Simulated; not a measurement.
# Be17O18, r2SCAN: a self-consistent calculation at fixed positions

Program: an electronic-structure code (development build), plane waves with its own PAW datasets. The cell is a crystal's, with a point defect. It was generated, and needn't be a real material.

## Input

Lengths are in Å, energies in eV and positions fractional. Keys for the starting density, mixing and convergence are left out.

```yaml
crystal:
  lattice:
    - [8.12625304, 0.0, 0.0]
    - [-4.06312652, 7.03754157, 0.0]
    - [0.0, 0.0, 4.37463289]
  atoms:
    - { symbol: Be, position: [0.111111111, 0.222222222, 0.0] }
    - { symbol: Be, position: [0.111111111, 0.555555556, 0.0] }
    - { symbol: Be, position: [0.444444444, 0.888888889, 0.0] }
    - { symbol: Be, position: [0.444444444, 0.222222222, 0.0] }
    - { symbol: Be, position: [0.444444444, 0.555555556, 0.0] }
    - { symbol: Be, position: [0.777777778, 0.888888889, 0.0] }
    - { symbol: Be, position: [0.777777778, 0.222222222, 0.0] }
    - { symbol: Be, position: [0.777777778, 0.555555556, 0.0] }
    - { symbol: Be, position: [0.222222222, 0.777777778, 0.5] }
    - { symbol: Be, position: [0.222222222, 0.111111111, 0.5] }
    - { symbol: Be, position: [0.222222222, 0.444444444, 0.5] }
    - { symbol: Be, position: [0.555555556, 0.777777778, 0.5] }
    - { symbol: Be, position: [0.555555556, 0.111111111, 0.5] }
    - { symbol: Be, position: [0.555555556, 0.444444444, 0.5] }
    - { symbol: Be, position: [0.888888889, 0.777777778, 0.5] }
    - { symbol: Be, position: [0.888888889, 0.111111111, 0.5] }
    - { symbol: Be, position: [0.888888889, 0.444444444, 0.5] }
    - { symbol: O, position: [0.111111111, 0.888888889, 0.378448559], spin: 0.25 }
    - { symbol: O, position: [0.111111111, 0.222222222, 0.379] }
    - { symbol: O, position: [0.111111111, 0.555555556, 0.379] }
    - { symbol: O, position: [0.444444444, 0.888888889, 0.379] }
    - { symbol: O, position: [0.444444444, 0.222222222, 0.379] }
    - { symbol: O, position: [0.444444444, 0.555555556, 0.379] }
    - { symbol: O, position: [0.777777778, 0.888888889, 0.379] }
    - { symbol: O, position: [0.777777778, 0.222222222, 0.379] }
    - { symbol: O, position: [0.777777778, 0.555555556, 0.379] }
    - { symbol: O, position: [0.222059878, 0.777940122, 0.879176793], spin: 0.25 }
    - { symbol: O, position: [0.222059878, 0.110786422, 0.879176793], spin: 0.25 }
    - { symbol: O, position: [0.222222222, 0.444444444, 0.879] }
    - { symbol: O, position: [0.555555556, 0.777777778, 0.879] }
    - { symbol: O, position: [0.555555556, 0.111111111, 0.879] }
    - { symbol: O, position: [0.555555556, 0.444444444, 0.879] }
    - { symbol: O, position: [0.889213578, 0.777940122, 0.879176793], spin: 0.25 }
    - { symbol: O, position: [0.888888889, 0.111111111, 0.879] }
    - { symbol: O, position: [0.888888889, 0.444444444, 0.879] }
kpoints:
  mp_grid: { grid: [3, 3, 4], shift: [0.0, 0.0, 0.0] }
magnetization:
  spin_polarized: true
scf:
  occupations: { method: fermi_dirac }
hamiltonian:
  pseudopotentials: { kind: paw }
  xc: r2scan
basis:
  ecutwfc: 500
total_charge: -1
```

## Result

- Free energy: -11865.5995 eV per cell, -339.0171 eV per atom (its zero depends on the PAW datasets)
- Energy extrapolated to zero smearing: -11865.5366 eV per cell
- Valence electrons: 143
- k-points at the start of the run: 10
- Spin: collinear
- Total spin moment of the cell: about 1.0 μB

Electrons near each atom are the smooth valence density's integral over a sphere (radii in Å: Be 1.31, O 0.95). The spheres may overlap, only waves up to 11 Å⁻¹ are summed, and the values aren't ionic charges. The spin moments are the program's own, from other spheres that don't overlap.

| Atom | Electrons | Spin moment, μB |
|---|---|---|
| Be 1 | 4.38 | 0.00 |
| Be 2 | 4.38 | 0.00 |
| Be 3 | 4.38 | 0.00 |
| Be 4 | 4.38 | 0.00 |
| Be 5 | 4.38 | 0.00 |
| Be 6 | 4.38 | 0.00 |
| Be 7 | 4.40 | 0.00 |
| Be 8 | 4.38 | 0.00 |
| Be 9 | 4.34 | 0.00 |
| Be 10 | 4.34 | 0.00 |
| Be 11 | 4.38 | 0.00 |
| Be 12 | 4.38 | 0.00 |
| Be 13 | 4.38 | 0.00 |
| Be 14 | 4.38 | 0.00 |
| Be 15 | 4.34 | 0.00 |
| Be 16 | 4.38 | 0.00 |
| Be 17 | 4.38 | 0.00 |
| O 18 | 5.75 | 0.37 |
| O 19 | 5.98 | 0.00 |
| O 20 | 5.98 | 0.00 |
| O 21 | 5.98 | 0.00 |
| O 22 | 5.98 | 0.00 |
| O 23 | 5.98 | 0.00 |
| O 24 | 5.98 | 0.00 |
| O 25 | 5.98 | 0.00 |
| O 26 | 5.98 | 0.00 |
| O 27 | 5.84 | 0.13 |
| O 28 | 5.84 | 0.13 |
| O 29 | 5.98 | 0.01 |
| O 30 | 5.98 | 0.01 |
| O 31 | 5.98 | 0.00 |
| O 32 | 5.98 | 0.01 |
| O 33 | 5.84 | 0.13 |
| O 34 | 5.98 | 0.00 |
| O 35 | 5.98 | 0.00 |

Long-wave Fourier components of the smooth valence density, as its integral over the cell times exp(-iG·r), in electrons:

| h k l | d, Å | Re | Im |
|---|---|---|---|
| 0 1 0 | 7.037 | -1.03 | -0.86 |
| 1 0 0 | 7.037 | -1.03 | 0.86 |
| 1 -1 0 | 7.037 | -0.23 | 1.32 |
| 0 0 1 | 4.375 | -0.78 | 0.14 |
| 1 1 0 | 4.063 | -0.92 | 0.00 |
| 1 -2 0 | 4.063 | 0.46 | 0.79 |
| 2 -1 0 | 4.063 | 0.46 | 0.79 |
| 0 1 1 | 3.715 | -0.55 | -0.36 |
| 0 1 -1 | 3.715 | -0.45 | -0.46 |
| 1 0 1 | 3.715 | -0.45 | 0.46 |
| 1 0 -1 | 3.715 | -0.55 | 0.36 |
| 1 -1 1 | 3.715 | -0.04 | 0.66 |
| 1 -1 -1 | 3.715 | -0.17 | 0.61 |
| 0 2 0 | 3.519 | -0.21 | -0.71 |

This state isn't known to be the ground state.
